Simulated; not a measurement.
# Se4O10Cu2, PBEsol: a self-consistent calculation at fixed positions

Program: an electronic-structure code (development build), plane waves with its own PAW datasets. The cell is a crystal's, with a point defect. It was generated, and needn't be a real material.

## Input

Lengths are in Å, energies in eV and positions fractional. Keys for the starting density, mixing and convergence are left out.

```yaml
crystal:
  lattice:
    - [0.009645, 4.749588, 0.020273]
    - [6.026276, -2.362528, -0.011366]
    - [2.910815, -0.02494, -7.215782]
  atoms:
    - { symbol: Se, position: [0.196854, 0.274394, 0.175496] }
    - { symbol: Se, position: [0.933127, 0.725565, 0.328968] }
    - { symbol: O, position: [0.791717, 0.717874, 0.833994] }
    - { symbol: Se, position: [0.071216, 0.274178, 0.672179] }
    - { symbol: Cu, position: [0.49887, 0.994462, 0.496338] }
    - { symbol: Cu, position: [0.506185, 0.997186, 0.001133] }
    - { symbol: O, position: [0.873509, 0.001142, 0.25442] }
    - { symbol: O, position: [0.118253, 0.000867, 0.748541] }
    - { symbol: O, position: [0.402577, 0.255494, 0.340201] }
    - { symbol: O, position: [0.148848, 0.746414, 0.167937] }
    - { symbol: Se, position: [0.603967, 0.749198, 0.66593] }
    - { symbol: O, position: [0.854024, 0.25494, 0.838487] }
    - { symbol: O, position: [0.394135, 0.256088, 0.006447] }
    - { symbol: O, position: [0.150793, 0.749862, 0.484444] }
    - { symbol: O, position: [0.592034, 0.743585, 0.985984] }
    - { symbol: O, position: [0.854925, 0.25024, 0.509088] }
kpoints:
  mp_grid: { grid: [4, 3, 3], shift: [0.5, 0.5, 0.0] }
magnetization:
  spin_polarized: false
scf:
  occupations: { method: gaussian, width: 0.2253 }
  lower_state_search: "off"
hamiltonian:
  pseudopotentials: { kind: paw }
  xc: pbesol
basis:
  ecutwfc: 420
```

## Result

- Free energy: -40459.6658 eV per cell, -2528.7291 eV per atom (its zero depends on the PAW datasets)
- Energy extrapolated to zero smearing: -40459.5876 eV per cell
- Valence electrons: 162
- k-points at the start of the run: 18
- Spin: not polarised

Electrons near each atom are the smooth valence density's integral over a sphere (radii in Å: Se 1.40, O 0.95, Cu 1.40). The spheres may overlap, only waves up to 11 Å⁻¹ are summed, and the values aren't ionic charges.

| Atom | Electrons |
|---|---|
| Se 1 | 17.01 |
| Se 2 | 17.52 |
| O 3 | 5.76 |
| Se 4 | 17.24 |
| Cu 5 | 19.87 |
| Cu 6 | 19.11 |
| O 7 | 5.80 |
| O 8 | 5.63 |
| O 9 | 5.87 |
| O 10 | 5.91 |
| Se 11 | 16.64 |
| O 12 | 5.85 |
| O 13 | 5.74 |
| O 14 | 5.92 |
| O 15 | 5.51 |
| O 16 | 5.81 |

Long-wave Fourier components of the smooth valence density, as its integral over the cell times exp(-iG·r), in electrons:

| h k l | d, Å | Re | Im |
|---|---|---|---|
| 0 0 1 | 7.215 | -9.16 | -0.79 |
| 0 1 0 | 5.593 | 37.0 | 0.87 |
| 0 1 1 | 5.536 | 0.08 | -7.58 |
| 1 0 0 | 4.383 | -7.19 | -2.54 |
| 1 -1 0 | 4.361 | -1.93 | 11.7 |
| 1 -1 -1 | 4.015 | 33.0 | -0.09 |
| 1 0 1 | 4.000 | -27.1 | -11.9 |
| 0 1 -1 | 3.787 | -0.47 | -7.62 |
| 0 1 2 | 3.734 | 12.8 | 2.51 |
| 0 0 2 | 3.607 | 5.89 | -9.65 |
| 1 0 -1 | 3.534 | 2.92 | 2.57 |
| 1 -1 1 | 3.501 | -15.4 | -1.11 |
| 1 1 1 | 3.052 | 31.2 | 4.38 |
| 1 -2 -1 | 3.044 | -20.6 | -4.85 |

This state isn't known to be the ground state.
